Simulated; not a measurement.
# Ba2HoTaO6, r2SCAN: a self-consistent calculation at fixed positions

Program: an electronic-structure code (development build), plane waves with its own PAW datasets. The cell is disordered. It was generated, and needn't be a real material.

## Input

Lengths are in Å, energies in eV and positions fractional. Keys for the starting density, mixing and convergence are left out.

```yaml
crystal:
  lattice:
    - [5.614731, -1.088782, -0.205995]
    - [-0.11659, 5.37679, -0.93642]
    - [-0.337568, -0.46393, 5.745193]
  atoms:
    - { symbol: Ba, position: [0.39489, 0.233796, 0.998208] }
    - { symbol: Ba, position: [0.921897, 0.411181, 0.727603] }
    - { symbol: Ho, position: [0.214625, 0.76694, 0.283997] }
    - { symbol: Ta, position: [0.743249, 0.930583, 0.207041] }
    - { symbol: O, position: [0.479017, 0.590312, 0.522892] }
    - { symbol: O, position: [0.790472, 0.426986, 0.293486] }
    - { symbol: O, position: [0.037922, 0.304962, 0.242061] }
    - { symbol: O, position: [0.771189, 0.709313, 0.497028] }
    - { symbol: O, position: [0.578218, 0.990775, 0.577187] }
    - { symbol: O, position: [0.518754, 0.805288, 0.799369] }
kpoints:
  mp_grid: { grid: [3, 4, 3], shift: [0.0, 0.5, 0.0] }
magnetization:
  spin_polarized: false
scf:
  occupations: { method: gaussian, width: 0.1643 }
  lower_state_search: standard
hamiltonian:
  pseudopotentials: { kind: paw }
  xc: r2scan
total_charge: -1
basis:
  ecutwfc: 500
```

## Result

- Free energy: -36588.3148 eV per cell, -3658.8315 eV per atom (its zero depends on the PAW datasets)
- Energy extrapolated to zero smearing: -36588.1903 eV per cell
- Valence electrons: 91
- k-points at the start of the run: 18
- Spin: not polarised

Electrons near each atom are the smooth valence density's integral over a sphere (radii in Å: Ba 1.40, Ho 1.40, Ta 1.40, O 0.95). The spheres may overlap, only waves up to 11 Å⁻¹ are summed, and the values aren't ionic charges.

| Atom | Electrons |
|---|---|
| Ba 1 | 7.56 |
| Ba 2 | 7.48 |
| Ho 3 | 19.08 |
| Ta 4 | 11.02 |
| O 5 | 5.54 |
| O 6 | 5.59 |
| O 7 | 5.63 |
| O 8 | 5.56 |
| O 9 | 5.61 |
| O 10 | 5.50 |

Long-wave Fourier components of the smooth valence density, as its integral over the cell times exp(-iG·r), in electrons:

| h k l | d, Å | Re | Im |
|---|---|---|---|
| 1 0 0 | 5.553 | -4.33 | 3.82 |
| 0 0 1 | 5.541 | -10.5 | -23.0 |
| 0 1 0 | 5.147 | 0.73 | 17.8 |
| 0 1 -1 | 4.414 | -4.82 | -9.01 |
| 1 -1 0 | 4.298 | -15.6 | 8.96 |
| 1 0 -1 | 4.218 | 8.53 | 6.63 |
| 1 0 1 | 3.682 | -5.90 | -17.7 |
| 1 -1 1 | 3.616 | 0.14 | 5.76 |
| 1 1 0 | 3.405 | -2.40 | -5.29 |
| 0 1 1 | 3.346 | 13.2 | -13.8 |
| 1 1 -1 | 3.314 | -9.70 | 19.5 |
| 1 -1 -1 | 3.212 | 5.49 | -9.13 |
| 2 0 0 | 2.777 | -8.14 | -2.73 |
| 0 1 -2 | 2.773 | 3.63 | -1.63 |

This state isn't known to be the ground state.
